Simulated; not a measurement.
# Ca2H2Cl2, r2SCAN: a self-consistent calculation at fixed positions

Program: an electronic-structure code (development build), plane waves with its own PAW datasets. The cell matches entry 9009165 of the Crystallography Open Database, at 0.961 times its volume per atom.

## Input

Lengths are in Å, energies in eV and positions fractional. Keys for the starting density, mixing and convergence are left out.

```yaml
crystal:
  lattice:
    - [3.80003381, 0.0, 0.0]
    - [0.0, 3.80003381, 0.0]
    - [0.0, 0.0, 6.77019787]
  atoms:
    - { symbol: Ca, position: [0.0, 0.5, 0.146] }
    - { symbol: Ca, position: [0.5, 0.0, 0.854] }
    - { symbol: H, position: [0.0, 0.0, 0.0] }
    - { symbol: H, position: [0.5, 0.5, 0.0] }
    - { symbol: Cl, position: [0.0, 0.5, 0.695] }
    - { symbol: Cl, position: [0.5, 0.0, 0.305] }
kpoints:
  mp_grid: { grid: [5, 5, 3], shift: [0.5, 0.5, 0.0] }
magnetization:
  spin_polarized: false
scf:
  occupations: { method: gaussian, width: 0.0239 }
  lower_state_search: "off"
hamiltonian:
  pseudopotentials: { kind: paw }
  xc: r2scan
basis:
  ecutwfc: 500
```

## Result

- Free energy: -5852.1062 eV per cell, -975.3510 eV per atom (its zero depends on the PAW datasets)
- Energy extrapolated to zero smearing: -5852.1062 eV per cell
- Valence electrons: 36
- k-points at the start of the run: 12
- Spin: not polarised

Electrons near each atom are the smooth valence density's integral over a sphere (radii in Å: Ca 1.40, H 0.66, Cl 1.28). The spheres may overlap, only waves up to 11 Å⁻¹ are summed, and the values aren't ionic charges.

| Atom | Electrons |
|---|---|
| Ca 1 | 8.53 |
| Ca 2 | 8.53 |
| H 3 | 0.75 |
| H 4 | 0.75 |
| Cl 5 | 6.28 |
| Cl 6 | 6.28 |

Long-wave Fourier components of the smooth valence density, as its integral over the cell times exp(-iG·r), in electrons:

| h k l | d, Å | Re | Im |
|---|---|---|---|
| 0 0 1 | 6.770 | 8.27 | 0.00 |
| 0 0 2 | 3.385 | -7.68 | 0.00 |
| 0 1 1 | 3.314 | 0.00 | 1.98 |
| 0 1 -1 | 3.314 | 0.00 | -1.98 |
| 1 0 1 | 3.314 | 0.00 | -1.98 |
| 1 0 -1 | 3.314 | 0.00 | 1.98 |
| 1 1 0 | 2.687 | -14.5 | 0.00 |
| 1 -1 0 | 2.687 | -14.5 | 0.00 |
| 0 1 2 | 2.528 | 0.00 | 12.7 |
| 0 1 -2 | 2.528 | 0.00 | -12.7 |
| 1 0 2 | 2.528 | 0.00 | -12.7 |
| 1 0 -2 | 2.528 | 0.00 | 12.7 |
| 1 1 1 | 2.498 | -2.62 | 0.00 |
| 1 1 -1 | 2.498 | -2.62 | 0.00 |

This state isn't known to be the ground state.
